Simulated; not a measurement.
# Ru3Sc, HSE06: a self-consistent calculation at fixed positions

Program: an electronic-structure code (development build), plane waves with its own PAW datasets. The cell is a known structure type with other elements put in, at an estimated volume. It was generated, and needn't be a real material.

## Input

Lengths are in Å, energies in eV and positions fractional. Keys for the starting density, mixing and convergence are left out.

```yaml
crystal:
  lattice:
    - [3.97439, 0.0, 0.0]
    - [0.0, 3.97439, 0.0]
    - [0.0, 0.0, 3.97439]
  atoms:
    - { symbol: Ru, position: [0.0, 0.5, 0.5] }
    - { symbol: Ru, position: [0.5, 0.0, 0.5] }
    - { symbol: Ru, position: [0.5, 0.5, 0.0] }
    - { symbol: Sc, position: [0.0, 0.0, 0.0] }
kpoints:
  mp_grid: { grid: [3, 3, 3], shift: [0, 0, 0] }
magnetization:
  spin_polarized: false
scf:
  occupations: { method: fermi_dirac }
hamiltonian:
  pseudopotentials: { kind: paw }
  xc: hse06
basis:
  ecutwfc: 420
```

## Result

The hybrid ran on the mesh above. Its free energy and density were then corrected to a 5×5×5 mesh, by adding the change that a PBE run showed between the two meshes.

- Free energy: -19776.9019 eV per cell, -4944.2255 eV per atom (its zero depends on the PAW datasets)
- Valence electrons: 59
- k-points at the start of the run: 4
- Spin: not polarised

Electrons near each atom are the smooth valence density's integral over a sphere (radii in Å: Ru 1.40, Sc 1.40). The spheres may overlap, only waves up to 11 Å⁻¹ are summed, and the values aren't ionic charges.

| Atom | Electrons |
|---|---|
| Ru 1 | 15.16 |
| Ru 2 | 15.16 |
| Ru 3 | 15.16 |
| Sc 4 | 9.81 |

Long-wave Fourier components of the smooth valence density, as its integral over the cell times exp(-iG·r), in electrons:

| h k l | d, Å | Re | Im |
|---|---|---|---|
| 0 0 1 | 3.974 | -4.10 | 0.00 |
| 0 1 0 | 3.974 | -4.10 | 0.00 |
| 1 0 0 | 3.974 | -4.10 | 0.00 |
| 0 1 1 | 2.810 | -3.13 | 0.00 |
| 0 1 -1 | 2.810 | -3.13 | 0.00 |
| 1 0 1 | 2.810 | -3.13 | 0.00 |
| 1 0 -1 | 2.810 | -3.13 | 0.00 |
| 1 1 0 | 2.810 | -3.13 | 0.00 |
| 1 -1 0 | 2.810 | -3.13 | 0.00 |
| 1 1 1 | 2.295 | 26.0 | 0.00 |
| 1 1 -1 | 2.295 | 26.0 | 0.00 |
| 1 -1 1 | 2.295 | 26.0 | 0.00 |
| 1 -1 -1 | 2.295 | 26.0 | 0.00 |
| 0 0 2 | 1.987 | 21.0 | 0.00 |

This state isn't known to be the ground state.
